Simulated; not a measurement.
# Se4SnCdCu2, PBE: a self-consistent calculation at fixed positions

Program: an electronic-structure code (development build), plane waves with its own PAW datasets. The cell is strained, with displaced atoms. It was generated, and needn't be a real material.

## Input

Lengths are in Å, energies in eV and positions fractional. Keys for the starting density, mixing and convergence are left out.

```yaml
crystal:
  lattice:
    - [0.032354, 5.659099, -0.025094]
    - [5.688855, 0.032354, 0.005029]
    - [2.855689, 2.870254, -5.698683]
  atoms:
    - { symbol: Se, position: [0.356112, 0.365763, 0.740229] }
    - { symbol: Se, position: [0.651064, 0.141685, 0.231045] }
    - { symbol: Se, position: [0.911293, 0.908547, 0.688962] }
    - { symbol: Se, position: [0.107753, 0.563863, 0.317027] }
    - { symbol: Sn, position: [0.505109, 0.483571, 0.967652] }
    - { symbol: Cd, position: [0.991168, 0.017298, 0.948559] }
    - { symbol: Cu, position: [0.768252, 0.265773, 0.529618] }
    - { symbol: Cu, position: [0.25039, 0.729051, 0.516193] }
kpoints:
  mp_grid: { grid: [4, 4, 3], shift: [0.0, 0.5, 0.5] }
magnetization:
  spin_polarized: false
scf:
  occupations: { method: fermi_dirac }
  lower_state_search: "off"
hamiltonian:
  pseudopotentials: { kind: paw }
  xc: pbe
basis:
  ecutwfc: 420
```

## Result

- Free energy: -49405.6723 eV per cell, -6175.7090 eV per atom (its zero depends on the PAW datasets)
- Energy extrapolated to zero smearing: -49405.6620 eV per cell
- Valence electrons: 136
- k-points at the start of the run: 24
- Spin: not polarised

Electrons near each atom are the smooth valence density's integral over a sphere (radii in Å: Se 1.40, Sn 1.40, Cd 1.40, Cu 1.40). The spheres may overlap, only waves up to 11 Å⁻¹ are summed, and the values aren't ionic charges.

| Atom | Electrons |
|---|---|
| Se 1 | 15.43 |
| Se 2 | 15.13 |
| Se 3 | 15.35 |
| Se 4 | 15.26 |
| Sn 5 | 12.32 |
| Cd 6 | 19.05 |
| Cu 7 | 19.02 |
| Cu 8 | 18.75 |

Long-wave Fourier components of the smooth valence density, as its integral over the cell times exp(-iG·r), in electrons:

| h k l | d, Å | Re | Im |
|---|---|---|---|
| 0 0 1 | 5.689 | -16.8 | 13.1 |
| 0 1 0 | 5.092 | 0.33 | -11.2 |
| 1 0 1 | 5.084 | -0.32 | 8.41 |
| 0 1 1 | 5.084 | 11.5 | -1.50 |
| 1 0 0 | 5.049 | 13.7 | 0.23 |
| 1 1 1 | 4.035 | -6.24 | 9.47 |
| 1 -1 0 | 3.989 | -6.56 | 8.38 |
| 1 1 2 | 3.299 | 50.1 | -41.9 |
| 1 1 0 | 3.283 | 53.1 | 41.6 |
| 1 -1 1 | 3.278 | 51.8 | 43.1 |
| 1 -1 -1 | 3.255 | 47.2 | -47.6 |
| 1 0 2 | 3.163 | 17.8 | 7.10 |
| 0 1 -1 | 3.158 | 10.4 | -13.0 |
| 0 1 2 | 3.153 | -2.61 | -0.97 |

This state isn't known to be the ground state.
